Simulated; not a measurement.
# CsPbF6, PBE: a self-consistent calculation at fixed positions

Program: an electronic-structure code (development build), plane waves with its own PAW datasets. The cell is a known structure type with other elements put in, then strained and with its atoms displaced. It was generated, and needn't be a real material.

## Input

Lengths are in Å, energies in eV and positions fractional. Keys for the starting density, mixing and convergence are left out.

```yaml
crystal:
  lattice:
    - [4.118574, 2.324272, 2.824049]
    - [-3.913969, 2.352784, 2.50678]
    - [0.126995, -4.607869, 2.608086]
  atoms:
    - { symbol: Cs, position: [0.487489, 0.523111, 0.483629] }
    - { symbol: Pb, position: [0.991899, 0.991211, 0.9852] }
    - { symbol: F, position: [0.209756, 0.298828, 0.947205] }
    - { symbol: F, position: [0.91006, 0.198574, 0.292209] }
    - { symbol: F, position: [0.273483, 0.915794, 0.212676] }
    - { symbol: F, position: [0.802777, 0.723882, 0.079554] }
    - { symbol: F, position: [0.076833, 0.79743, 0.709662] }
    - { symbol: F, position: [0.707098, 0.068832, 0.779121] }
kpoints:
  mp_grid: { grid: [4, 4, 4], shift: [0.5, 0.5, 0.5] }
magnetization:
  spin_polarized: false
scf:
  occupations: { method: fermi_dirac, width: 0.0124 }
  lower_state_search: "off"
hamiltonian:
  pseudopotentials: { kind: paw }
  xc: pbe
basis:
  ecutwfc: 420
```

## Result

- Free energy: -22422.3682 eV per cell, -2802.7960 eV per atom (its zero depends on the PAW datasets)
- Energy extrapolated to zero smearing: -22422.3605 eV per cell
- Valence electrons: 65
- k-points at the start of the run: 32
- Spin: not polarised

Electrons near each atom are the smooth valence density's integral over a sphere (radii in Å: Cs 1.40, Pb 1.40, F 0.96). The spheres may overlap, only waves up to 11 Å⁻¹ are summed, and the values aren't ionic charges.

| Atom | Electrons |
|---|---|
| Cs 1 | 6.68 |
| Pb 2 | 13.69 |
| F 3 | 6.70 |
| F 4 | 6.70 |
| F 5 | 6.69 |
| F 6 | 6.80 |
| F 7 | 6.83 |
| F 8 | 6.71 |

Long-wave Fourier components of the smooth valence density, as its integral over the cell times exp(-iG·r), in electrons:

| h k l | d, Å | Re | Im |
|---|---|---|---|
| 1 0 0 | 5.425 | 17.1 | 0.22 |
| 0 0 1 | 5.177 | 15.9 | -0.57 |
| 0 1 0 | 5.076 | 17.2 | 2.21 |
| 0 1 -1 | 4.023 | 13.4 | -1.48 |
| 1 -1 0 | 4.006 | 14.0 | 1.18 |
| 1 0 -1 | 3.995 | 15.0 | -0.56 |
| 1 0 1 | 3.537 | 11.2 | 0.05 |
| 1 1 0 | 3.466 | 12.3 | 2.73 |
| 0 1 1 | 3.325 | 9.48 | 1.16 |
| 1 -1 1 | 3.263 | 12.4 | -0.90 |
| 1 1 -1 | 3.201 | 10.3 | 2.19 |
| 1 -1 -1 | 3.081 | 12.3 | -0.28 |
| 2 0 0 | 2.712 | -3.85 | 0.97 |
| 1 1 1 | 2.640 | -22.1 | 1.33 |

This state isn't known to be the ground state.
